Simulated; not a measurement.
# Lu2Sr2Cu2S6, PBE +U: a self-consistent calculation at fixed positions

Program: an electronic-structure code (development build), plane waves with its own PAW datasets. The cell is strained, with displaced atoms. It was generated, and needn't be a real material.

## Input

Lengths are in Å, energies in eV and positions fractional. Keys for the starting density, mixing and convergence are left out.

```yaml
crystal:
  lattice:
    - [3.96007, 0.078788, 0.027168]
    - [1.849593, -6.433664, -0.017035]
    - [-0.069609, -0.047384, -9.678119]
  atoms:
    - { symbol: Lu, position: [0.985856, 0.995421, 0.992961] }
    - { symbol: Lu, position: [0.979873, 0.014466, 0.504319] }
    - { symbol: Sr, position: [0.725318, 0.505596, 0.758591] }
    - { symbol: Sr, position: [0.251892, 0.483254, 0.249536] }
    - { symbol: Cu, position: [0.480144, 0.067788, 0.757376], spin: 1.0 }
    - { symbol: Cu, position: [0.537028, 0.921904, 0.246581], spin: 1.0 }
    - { symbol: S, position: [0.357562, 0.273204, 0.933952] }
    - { symbol: S, position: [0.656457, 0.711662, 0.432789] }
    - { symbol: S, position: [0.653542, 0.734271, 0.066319] }
    - { symbol: S, position: [0.361231, 0.253476, 0.553828] }
    - { symbol: S, position: [0.092291, 0.841301, 0.751329] }
    - { symbol: S, position: [0.92072, 0.172303, 0.247344] }
kpoints:
  mp_grid: { grid: [5, 3, 2], shift: [0.0, 0.0, 0.5] }
magnetization:
  spin_polarized: true
scf:
  occupations: { method: cold, width: 0.0413 }
  lower_state_search: "off"
hamiltonian:
  pseudopotentials: { kind: paw }
  xc: pbe
  hubbard:
    projectors: all-electron-ortho-atomic
    sites: [{ species: Cu, l: d, u_eff: 2.76 }]
basis:
  ecutwfc: 420
```

## Result

- Free energy: -55234.6217 eV per cell, -4602.8851 eV per atom (its zero depends on the PAW datasets)
- Energy extrapolated to zero smearing: -55234.6217 eV per cell
- Valence electrons: 144
- k-points at the start of the run: 15
- Spin: collinear, with every site's spin moment under 0.01 μB

Electrons near each atom are the smooth valence density's integral over a sphere (radii in Å: Lu 1.40, Sr 1.40, Cu 1.40, S 1.32). The spheres may overlap, only waves up to 11 Å⁻¹ are summed, and the values aren't ionic charges.

| Atom | Electrons |
|---|---|
| Lu 1 | 22.96 |
| Lu 2 | 22.96 |
| Sr 3 | 8.02 |
| Sr 4 | 8.06 |
| Cu 5 | 18.87 |
| Cu 6 | 18.84 |
| S 7 | 5.50 |
| S 8 | 5.40 |
| S 9 | 5.55 |
| S 10 | 5.51 |
| S 11 | 5.53 |
| S 12 | 5.48 |

Long-wave Fourier components of the smooth valence density, as its integral over the cell times exp(-iG·r), in electrons:

| h k l | d, Å | Re | Im |
|---|---|---|---|
| 0 0 1 | 9.677 | 1.73 | 1.16 |
| 0 1 0 | 6.469 | 63.3 | -1.24 |
| 0 1 1 | 5.401 | 14.2 | 5.39 |
| 0 1 -1 | 5.355 | -12.5 | -0.06 |
| 0 0 2 | 4.839 | -2.19 | 2.79 |
| 0 1 2 | 3.892 | 17.9 | -2.02 |
| 0 1 -2 | 3.858 | 15.8 | -2.03 |
| 1 0 0 | 3.827 | 3.52 | 5.97 |
| 1 1 0 | 3.743 | 3.71 | 3.13 |
| 1 0 -1 | 3.579 | -3.15 | -0.46 |
| 1 0 1 | 3.540 | 1.38 | -0.34 |
| 1 1 -1 | 3.503 | 3.76 | -1.37 |
| 1 1 1 | 3.479 | -5.76 | 4.93 |
| 0 2 0 | 3.235 | 49.1 | -1.10 |

This state isn't known to be the ground state.
